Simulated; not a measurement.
# Pd2K2N8, PBE: a self-consistent calculation at fixed positions

Program: an electronic-structure code (development build), plane waves with its own PAW datasets. The cell is a known structure type with other elements put in, then strained and with its atoms displaced. It was generated, and needn't be a real material.

## Input

Lengths are in Å, energies in eV and positions fractional. Keys for the starting density, mixing and convergence are left out.

```yaml
crystal:
  lattice:
    - [0.005119, 5.832616, 0.057717]
    - [5.80135, 0.005119, 0.037774]
    - [2.859491, 2.852029, -6.731077]
  atoms:
    - { symbol: Pd, position: [0.999793, 0.001358, 0.006753] }
    - { symbol: Pd, position: [0.765098, 0.239292, 0.500111] }
    - { symbol: K, position: [0.503961, 0.498444, 0.990947] }
    - { symbol: K, position: [0.253401, 0.754355, 0.494079] }
    - { symbol: "N", position: [0.193743, 0.326623, 0.848266] }
    - { symbol: "N", position: [0.058393, 0.216504, 0.34947] }
    - { symbol: "N", position: [0.957717, 0.824197, 0.851907] }
    - { symbol: "N", position: [0.576962, 0.443828, 0.354233] }
    - { symbol: "N", position: [0.54918, 0.927223, 0.653055] }
    - { symbol: "N", position: [0.674729, 0.049341, 0.150344] }
    - { symbol: "N", position: [0.803119, 0.414946, 0.645446] }
    - { symbol: "N", position: [0.180488, 0.807782, 0.142739] }
kpoints:
  mp_grid: { grid: [4, 4, 3], shift: [0.0, 0.0, 0.0] }
magnetization:
  spin_polarized: false
scf:
  occupations: { method: fermi_dirac }
  lower_state_search: "off"
hamiltonian:
  pseudopotentials: { kind: paw }
  xc: pbe
basis:
  ecutwfc: 420
```

## Result

- Free energy: -20066.2616 eV per cell, -1672.1885 eV per atom (its zero depends on the PAW datasets)
- Energy extrapolated to zero smearing: -20066.0254 eV per cell
- Valence electrons: 94
- k-points at the start of the run: 26
- Spin: not polarised

Electrons near each atom are the smooth valence density's integral over a sphere (radii in Å: Pd 1.40, K 1.40, N 1.02). The spheres may overlap, only waves up to 11 Å⁻¹ are summed, and the values aren't ionic charges.

| Atom | Electrons |
|---|---|
| Pd 1 | 17.94 |
| Pd 2 | 18.25 |
| K 3 | 7.85 |
| K 4 | 7.85 |
| N 5 | 4.41 |
| N 6 | 4.66 |
| N 7 | 4.41 |
| N 8 | 4.39 |
| N 9 | 4.43 |
| N 10 | 4.43 |
| N 11 | 4.50 |
| N 12 | 4.49 |

Long-wave Fourier components of the smooth valence density, as its integral over the cell times exp(-iG·r), in electrons:

| h k l | d, Å | Re | Im |
|---|---|---|---|
| 0 0 1 | 6.777 | 0.04 | -0.35 |
| 1 0 0 | 5.396 | 12.4 | 11.1 |
| 0 1 0 | 5.358 | 11.9 | -11.5 |
| 1 0 1 | 5.319 | 9.79 | -12.0 |
| 0 1 1 | 5.308 | 10.2 | 10.3 |
| 1 1 1 | 4.116 | -0.13 | 0.08 |
| 1 -1 0 | 4.109 | -1.16 | 2.62 |
| 1 0 -1 | 3.606 | 11.6 | -12.5 |
| 0 1 -1 | 3.587 | 12.3 | 14.0 |
| 1 1 0 | 3.555 | 37.2 | -1.12 |
| 0 1 2 | 3.542 | 13.1 | -14.9 |
| 1 0 2 | 3.538 | 14.1 | 11.5 |
| 1 -1 -1 | 3.521 | 36.7 | -2.54 |
| 1 -1 1 | 3.507 | 36.9 | -2.34 |

This state isn't known to be the ground state.
